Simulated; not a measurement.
# Pb2Ti2O6, r2SCAN +U: a self-consistent calculation at fixed positions

Program: an electronic-structure code (development build), plane waves with its own PAW datasets. The cell matches entry 9011190 of the Crystallography Open Database, at 0.981 times its volume per atom.

## Input

Lengths are in Å, energies in eV and positions fractional. Keys for the starting density, mixing and convergence are left out.

```yaml
crystal:
  lattice:
    - [3.87010228, 0.0, 0.0]
    - [0.0, 3.87010228, 0.0]
    - [0.0, 0.0, 8.28867605]
  atoms:
    - { symbol: Pb, position: [0.0, 0.0, 0.0] }
    - { symbol: Pb, position: [0.0, 0.0, 0.5] }
    - { symbol: Ti, position: [0.5, 0.5, 0.27] }
    - { symbol: Ti, position: [0.5, 0.5, 0.77] }
    - { symbol: O, position: [0.5, 0.5, 0.059] }
    - { symbol: O, position: [0.5, 0.5, 0.559] }
    - { symbol: O, position: [0.5, 0.0, 0.3105] }
    - { symbol: O, position: [0.5, 0.0, 0.8105] }
    - { symbol: O, position: [0.0, 0.5, 0.3105] }
    - { symbol: O, position: [0.0, 0.5, 0.8105] }
kpoints:
  mp_grid: { grid: [5, 5, 2], shift: [0.5, 0.5, 0.0] }
magnetization:
  spin_polarized: true
scf:
  occupations: { method: fermi_dirac, width: 0.019 }
hamiltonian:
  pseudopotentials: { kind: paw }
  xc: r2scan
  hubbard:
    projectors: all-electron-ortho-atomic
    sites: [{ species: Ti, l: d, u_eff: 4.18 }]
basis:
  ecutwfc: 500
```

## Result

- Free energy: -32264.7399 eV per cell, -3226.4740 eV per atom (its zero depends on the PAW datasets)
- Energy extrapolated to zero smearing: -32264.7399 eV per cell
- Valence electrons: 88
- k-points at the start of the run: 12
- Spin: collinear, with every site's spin moment under 0.01 μB

Electrons near each atom are the smooth valence density's integral over a sphere (radii in Å: Pb 1.40, Ti 1.40, O 0.95). The spheres may overlap, only waves up to 11 Å⁻¹ are summed, and the values aren't ionic charges.

| Atom | Electrons |
|---|---|
| Pb 1 | 11.85 |
| Pb 2 | 11.85 |
| Ti 3 | 12.03 |
| Ti 4 | 12.03 |
| O 5 | 5.77 |
| O 6 | 5.77 |
| O 7 | 5.79 |
| O 8 | 5.79 |
| O 9 | 5.79 |
| O 10 | 5.79 |

Long-wave Fourier components of the smooth valence density, as its integral over the cell times exp(-iG·r), in electrons:

| h k l | d, Å | Re | Im |
|---|---|---|---|
| 0 0 2 | 4.144 | -5.04 | 11.5 |
| 0 1 0 | 3.870 | -8.52 | 0.00 |
| 1 0 0 | 3.870 | -8.52 | 0.00 |
| 0 1 2 | 2.829 | 20.7 | 2.50 |
| 0 1 -2 | 2.829 | 20.7 | -2.50 |
| 1 0 2 | 2.829 | 20.7 | 2.50 |
| 1 0 -2 | 2.829 | 20.7 | -2.50 |
| 1 1 0 | 2.737 | 18.1 | 0.00 |
| 1 -1 0 | 2.737 | 18.1 | 0.00 |
| 1 1 2 | 2.284 | 15.8 | -12.2 |
| 1 1 -2 | 2.284 | 15.8 | 12.2 |
| 1 -1 2 | 2.284 | 15.8 | -12.2 |
| 1 -1 -2 | 2.284 | 15.8 | 12.2 |
| 0 0 4 | 2.072 | 19.0 | -24.2 |

This state isn't known to be the ground state.
